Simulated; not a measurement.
# Y2Ge2Nb2, a composed functional: a self-consistent calculation at fixed positions

Program: an electronic-structure code (development build), plane waves with its own PAW datasets. The cell is a known structure type with other elements put in, at an estimated volume. It was generated, and needn't be a real material.

## Input

Lengths are in Å, energies in eV and positions fractional. Keys for the starting density, mixing and convergence are left out.

```yaml
crystal:
  lattice:
    - [4.0723918, 0.0, 0.0]
    - [2.0361954, -5.24834212, 0.0]
    - [0.0, 0.0, -5.79589872]
  atoms:
    - { symbol: "Y", position: [0.3099, 0.3802, 0.75] }
    - { symbol: "Y", position: [0.6901, 0.6198, 0.25] }
    - { symbol: Ge, position: [0.6058, 0.7884, 0.75] }
    - { symbol: Ge, position: [0.3942, 0.2116, 0.25] }
    - { symbol: Nb, position: [0.0, 0.0, 0.0] }
    - { symbol: Nb, position: [0.0, 0.0, 0.5] }
kpoints:
  mp_grid: { grid: [5, 4, 3], shift: [0.0, 0.5, 0.0] }
magnetization:
  spin_polarized: false
scf:
  occupations: { method: fermi_dirac }
  lower_state_search: "off"
hamiltonian:
  pseudopotentials: { kind: paw }
  xc: { exchange: { rpbe: 0.11, rpw86: 0.89 }, correlation: pbe }
basis:
  ecutwfc: 420
```

## Result

- Free energy: -25594.0546 eV per cell, -4265.6758 eV per atom (its zero depends on the PAW datasets)
- Energy extrapolated to zero smearing: -25593.9505 eV per cell
- Valence electrons: 76
- k-points at the start of the run: 20
- Spin: not polarised

Electrons near each atom are the smooth valence density's integral over a sphere (radii in Å: Y 1.40, Ge 1.40, Nb 1.40). The spheres may overlap, only waves up to 11 Å⁻¹ are summed, and the values aren't ionic charges.

| Atom | Electrons |
|---|---|
| Y 1 | 8.95 |
| Y 2 | 8.95 |
| Ge 3 | 13.27 |
| Ge 4 | 13.27 |
| Nb 5 | 11.40 |
| Nb 6 | 11.40 |

Long-wave Fourier components of the smooth valence density, as its integral over the cell times exp(-iG·r), in electrons:

| h k l | d, Å | Re | Im |
|---|---|---|---|
| 0 1 0 | 5.248 | 14.3 | 0.00 |
| 0 1 1 | 3.890 | -12.1 | 0.00 |
| 0 1 -1 | 3.890 | 12.1 | 0.00 |
| 1 1 0 | 3.797 | -5.09 | 0.00 |
| 1 0 0 | 3.797 | -5.10 | 0.00 |
| 1 0 1 | 3.176 | -2.01 | 0.00 |
| 1 0 -1 | 3.176 | 2.01 | 0.00 |
| 1 1 1 | 3.176 | 2.00 | 0.00 |
| 1 1 -1 | 3.176 | -2.00 | 0.00 |
| 0 0 2 | 2.898 | -16.3 | 0.00 |
| 1 -1 0 | 2.654 | 27.2 | 0.00 |
| 1 2 0 | 2.654 | 27.2 | 0.00 |
| 0 2 0 | 2.624 | -3.87 | 0.00 |
| 0 1 2 | 2.537 | 12.9 | 0.00 |

This state isn't known to be the ground state.
